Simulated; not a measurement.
# AlZn, a composed functional: a self-consistent calculation at fixed positions

Program: an electronic-structure code (development build), plane waves with its own PAW datasets. The cell is a known structure type with other elements put in, then strained and with its atoms displaced. It was generated, and needn't be a real material.

## Input

Lengths are in Å, energies in eV and positions fractional. Keys for the starting density, mixing and convergence are left out.

```yaml
crystal:
  lattice:
    - [3.059406, 0.042433, 0.030582]
    - [0.042433, 2.982033, -0.097286]
    - [0.030582, -0.097286, 2.879737]
  atoms:
    - { symbol: Al, position: [0.040772, 0.031039, 0.021636] }
    - { symbol: Zn, position: [0.531523, 0.549628, 0.427182] }
kpoints:
  mp_grid: { grid: [6, 6, 6], shift: [0.0, 0.5, 0.5] }
magnetization:
  spin_polarized: false
scf:
  occupations: { method: fermi_dirac, width: 0.0177 }
  lower_state_search: "off"
hamiltonian:
  pseudopotentials: { kind: paw }
  xc: { exchange: { rpw86: 0.31, rpbe: 0.69 }, correlation: vwn5 }
basis:
  ecutwfc: 420
```

## Result

- Free energy: -3920.1077 eV per cell, -1960.0539 eV per atom (its zero depends on the PAW datasets)
- Energy extrapolated to zero smearing: -3920.1073 eV per cell
- Valence electrons: 15
- k-points at the start of the run: 108
- Spin: not polarised

Electrons near each atom are the smooth valence density's integral over a sphere (radii in Å: Al 1.40, Zn 1.40). The spheres may overlap, only waves up to 11 Å⁻¹ are summed, and the values aren't ionic charges.

| Atom | Electrons |
|---|---|
| Al 1 | 2.47 |
| Zn 2 | 11.80 |

Long-wave Fourier components of the smooth valence density, as its integral over the cell times exp(-iG·r), in electrons:

| h k l | d, Å | Re | Im |
|---|---|---|---|
| 1 0 0 | 3.058 | -7.83 | 1.53 |
| 0 1 0 | 2.976 | -7.52 | 2.49 |
| 0 0 1 | 2.874 | -6.99 | -3.76 |
| 1 1 0 | 2.164 | 5.86 | -3.28 |
| 0 1 -1 | 2.140 | 4.74 | -4.66 |
| 1 0 1 | 2.118 | 6.33 | 1.74 |
| 1 -1 0 | 2.102 | 6.45 | 0.75 |
| 1 0 -1 | 2.072 | 5.04 | -3.96 |
| 0 1 1 | 2.002 | 6.10 | 0.97 |
| 1 1 -1 | 1.757 | -3.35 | 4.69 |
| 1 -1 1 | 1.750 | -4.88 | -2.99 |
| 1 1 1 | 1.702 | -5.60 | 0.37 |
| 1 -1 -1 | 1.649 | -5.15 | 1.77 |
| 2 0 0 | 1.529 | 4.40 | -1.83 |

This state isn't known to be the ground state.
